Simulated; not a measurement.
# Tl2Ca4S2O6, BLYP: a self-consistent calculation at fixed positions

Program: an electronic-structure code (development build), plane waves with its own PAW datasets. The cell is a known structure type with other elements put in, at an estimated volume. It was generated, and needn't be a real material.

## Input

Lengths are in Å, energies in eV and positions fractional. Keys for the starting density, mixing and convergence are left out.

```yaml
crystal:
  lattice:
    - [3.873052, 0.0, 0.0]
    - [-1.936526, 3.354163, 0.0]
    - [0.0, 0.0, 18.580587]
  atoms:
    - { symbol: Tl, position: [0.66667, 0.33333, 0.75] }
    - { symbol: Tl, position: [0.33333, 0.66667, 0.25] }
    - { symbol: Ca, position: [0.33333, 0.66667, 0.60842] }
    - { symbol: Ca, position: [0.66667, 0.33333, 0.10842] }
    - { symbol: Ca, position: [0.33333, 0.66667, 0.89158] }
    - { symbol: Ca, position: [0.66667, 0.33333, 0.39158] }
    - { symbol: S, position: [0.0, 0.0, 0.5] }
    - { symbol: S, position: [0.0, 0.0, 0.0] }
    - { symbol: O, position: [0.66667, 0.33333, 0.6353] }
    - { symbol: O, position: [0.33333, 0.66667, 0.1353] }
    - { symbol: O, position: [0.66667, 0.33333, 0.8647] }
    - { symbol: O, position: [0.33333, 0.66667, 0.3647] }
    - { symbol: O, position: [0.33333, 0.66667, 0.75] }
    - { symbol: O, position: [0.66667, 0.33333, 0.25] }
kpoints:
  mp_grid: { grid: [5, 5, 1], shift: [0.0, 0.0, 0.0] }
magnetization:
  spin_polarized: false
scf:
  occupations: { method: fermi_dirac }
  lower_state_search: "off"
hamiltonian:
  pseudopotentials: { kind: paw }
  xc: blyp
basis:
  ecutwfc: 420
```

## Result

- Free energy: -35473.5901 eV per cell, -2533.8279 eV per atom (its zero depends on the PAW datasets)
- Energy extrapolated to zero smearing: -35473.4534 eV per cell
- Valence electrons: 114
- k-points at the start of the run: 5
- Spin: not polarised

Electrons near each atom are the smooth valence density's integral over a sphere (radii in Å: Tl 1.40, Ca 1.40, S 1.32, O 0.95). The spheres may overlap, only waves up to 11 Å⁻¹ are summed, and the values aren't ionic charges.

| Atom | Electrons |
|---|---|
| Tl 1 | 11.46 |
| Tl 2 | 11.46 |
| Ca 3 | 8.58 |
| Ca 4 | 8.58 |
| Ca 5 | 8.58 |
| Ca 6 | 8.58 |
| S 7 | 5.16 |
| S 8 | 5.16 |
| O 9 | 5.65 |
| O 10 | 5.65 |
| O 11 | 5.65 |
| O 12 | 5.65 |
| O 13 | 5.64 |
| O 14 | 5.64 |

Long-wave Fourier components of the smooth valence density, as its integral over the cell times exp(-iG·r), in electrons:

| h k l | d, Å | Re | Im |
|---|---|---|---|
| 0 0 2 | 9.290 | -19.9 | 0.00 |
| 0 0 4 | 4.645 | -9.84 | 0.00 |
| 0 1 0 | 3.354 | -28.4 | 0.00 |
| 1 0 0 | 3.354 | -28.4 | 0.00 |
| 1 -1 0 | 3.354 | -28.4 | 0.00 |
| 0 1 1 | 3.301 | 4.03 | 0.00 |
| 0 1 -1 | 3.301 | -4.03 | 0.00 |
| 1 0 1 | 3.301 | -4.03 | 0.00 |
| 1 0 -1 | 3.301 | 4.03 | 0.00 |
| 1 -1 1 | 3.301 | 4.03 | 0.00 |
| 1 -1 -1 | 3.301 | -4.03 | 0.00 |
| 0 1 2 | 3.155 | 16.6 | 0.00 |
| 0 1 -2 | 3.155 | 16.6 | 0.00 |
| 1 0 2 | 3.155 | 16.6 | 0.00 |

This state isn't known to be the ground state.
